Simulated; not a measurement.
# Ni2S2Tl, a composed functional: a self-consistent calculation at fixed positions

Program: an electronic-structure code (development build), plane waves with its own PAW datasets. The cell matches entry 1538745 of the Crystallography Open Database, at 1.026 times its volume per atom.

## Input

Lengths are in Å, energies in eV and positions fractional. Keys for the starting density, mixing and convergence are left out.

```yaml
crystal:
  lattice:
    - [0.0, 3.825072, 0.0]
    - [3.825072, 0.0, 0.0]
    - [1.912536, 1.912536, -6.440687]
  atoms:
    - { symbol: Ni, position: [0.75, 0.25, 0.5], spin: 2.0 }
    - { symbol: Ni, position: [0.25, 0.75, 0.5], spin: 2.0 }
    - { symbol: S, position: [0.36, 0.36, 0.28] }
    - { symbol: S, position: [0.64, 0.64, 0.72] }
    - { symbol: Tl, position: [0.0, 0.0, 0.0] }
kpoints:
  mp_grid: { grid: [5, 5, 3], shift: [0, 0, 0] }
magnetization:
  spin_polarized: true
scf:
  occupations: { method: fermi_dirac }
hamiltonian:
  pseudopotentials: { kind: paw }
  xc: { exchange: pbesol, correlation: pbesol, exx: { coeff: 0.317 } }
basis:
  ecutwfc: 420
```

## Result

- Free energy: -24765.7727 eV per cell, -4953.1545 eV per atom (its zero depends on the PAW datasets)
- Energy extrapolated to zero smearing: -24765.7727 eV per cell
- Valence electrons: 61
- k-points at the start of the run: 24
- Spin: collinear
- Total spin moment of the cell: about 3.0 μB

Electrons near each atom are the smooth valence density's integral over a sphere (radii in Å: Ni 1.38, S 1.32, Tl 1.40). The spheres may overlap, only waves up to 11 Å⁻¹ are summed, and the values aren't ionic charges. The spin moments are the program's own, from other spheres that don't overlap.

| Atom | Electrons | Spin moment, μB |
|---|---|---|
| Ni 1 | 17.65 | 1.11 |
| Ni 2 | 17.46 | 1.56 |
| S 3 | 5.44 | 0.12 |
| S 4 | 5.44 | 0.12 |
| Tl 5 | 11.19 | 0.01 |

Long-wave Fourier components of the smooth valence density, as its integral over the cell times exp(-iG·r), in electrons:

| h k l | d, Å | Re | Im |
|---|---|---|---|
| 0 0 1 | 6.441 | -24.3 | 0.00 |
| 0 1 0 | 3.667 | 3.80 | -0.14 |
| 0 1 1 | 3.667 | 3.82 | 0.15 |
| 1 0 0 | 3.667 | 3.80 | 0.14 |
| 1 0 1 | 3.667 | 3.82 | -0.15 |
| 0 0 2 | 3.220 | 29.9 | 0.00 |
| 0 1 2 | 2.856 | 10.8 | -0.14 |
| 0 1 -1 | 2.856 | 10.7 | 0.10 |
| 1 0 2 | 2.856 | 10.8 | 0.14 |
| 1 0 -1 | 2.856 | 10.7 | -0.10 |
| 1 1 1 | 2.705 | -15.3 | 0.00 |
| 1 -1 0 | 2.705 | -15.2 | 0.05 |
| 1 1 0 | 2.494 | 29.4 | 0.00 |
| 1 1 2 | 2.494 | 29.5 | 0.00 |

This state isn't known to be the ground state.
